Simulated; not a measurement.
# Zn2Rb3F7, a composed functional: a self-consistent calculation at fixed positions

Program: an electronic-structure code (development build), plane waves with its own PAW datasets. The cell is a known structure type with other elements put in, then strained and with its atoms displaced. It was generated, and needn't be a real material.

## Input

Lengths are in Å, energies in eV and positions fractional. Keys for the starting density, mixing and convergence are left out.

```yaml
crystal:
  lattice:
    - [-0.033173, 4.317559, -0.012069]
    - [4.194022, -0.033173, -0.100148]
    - [2.341948, 2.173708, -11.426356]
  atoms:
    - { symbol: Zn, position: [0.089927, 0.098622, 0.809286] }
    - { symbol: Zn, position: [0.908761, 0.896805, 0.18767] }
    - { symbol: Rb, position: [0.499916, 0.498102, 5.8e-05] }
    - { symbol: F, position: [0.008952, 0.000637, 0.998936] }
    - { symbol: F, position: [0.19201, 0.194659, 0.621852] }
    - { symbol: F, position: [0.809858, 0.805905, 0.376741] }
    - { symbol: Rb, position: [0.317014, 0.310285, 0.376704] }
    - { symbol: Rb, position: [0.678668, 0.681848, 0.626907] }
    - { symbol: F, position: [0.586866, 0.10211, 0.812777] }
    - { symbol: F, position: [0.101981, 0.587815, 0.810421] }
    - { symbol: F, position: [0.409896, 0.90457, 0.186872] }
    - { symbol: F, position: [0.906589, 0.398912, 0.192798] }
kpoints:
  mp_grid: { grid: [4, 5, 2], shift: [0.5, 0.0, 0.5] }
magnetization:
  spin_polarized: false
scf:
  occupations: { method: fermi_dirac, width: 0.0197 }
  lower_state_search: "off"
hamiltonian:
  pseudopotentials: { kind: paw }
  xc: { exchange: { rpw86: 0.71, b88: 0.29 }, correlation: pbe }
basis:
  ecutwfc: 420
```

## Result

- Free energy: -22283.3116 eV per cell, -1856.9426 eV per atom (its zero depends on the PAW datasets)
- Energy extrapolated to zero smearing: -22283.3116 eV per cell
- Valence electrons: 100
- k-points at the start of the run: 20
- Spin: not polarised

Electrons near each atom are the smooth valence density's integral over a sphere (radii in Å: Zn 1.40, Rb 1.40, F 0.96). The spheres may overlap, only waves up to 11 Å⁻¹ are summed, and the values aren't ionic charges.

| Atom | Electrons |
|---|---|
| Zn 1 | 11.14 |
| Zn 2 | 11.13 |
| Rb 3 | 7.48 |
| F 4 | 6.68 |
| F 5 | 6.67 |
| F 6 | 6.67 |
| Rb 7 | 7.47 |
| Rb 8 | 7.47 |
| F 9 | 6.69 |
| F 10 | 6.69 |
| F 11 | 6.69 |
| F 12 | 6.69 |

Long-wave Fourier components of the smooth valence density, as its integral over the cell times exp(-iG·r), in electrons:

| h k l | d, Å | Re | Im |
|---|---|---|---|
| 0 0 1 | 11.361 | 12.5 | 0.16 |
| 0 0 2 | 5.680 | -20.3 | -0.01 |
| 1 0 1 | 4.246 | 17.2 | -0.62 |
| 1 0 0 | 4.237 | 15.9 | -0.77 |
| 0 1 1 | 4.156 | 17.9 | -0.25 |
| 0 1 0 | 4.087 | 15.5 | -0.64 |
| 0 0 3 | 3.787 | -11.6 | -0.23 |
| 1 0 2 | 3.760 | -5.14 | -0.32 |
| 0 1 2 | 3.742 | -3.05 | -0.07 |
| 1 0 -1 | 3.741 | -4.84 | 0.06 |
| 0 1 -1 | 3.596 | -5.03 | 0.46 |
| 0 1 3 | 3.155 | -12.9 | -0.16 |
| 1 0 3 | 3.139 | -13.3 | 0.28 |
| 1 0 -2 | 3.120 | -12.9 | -0.43 |

This state isn't known to be the ground state.
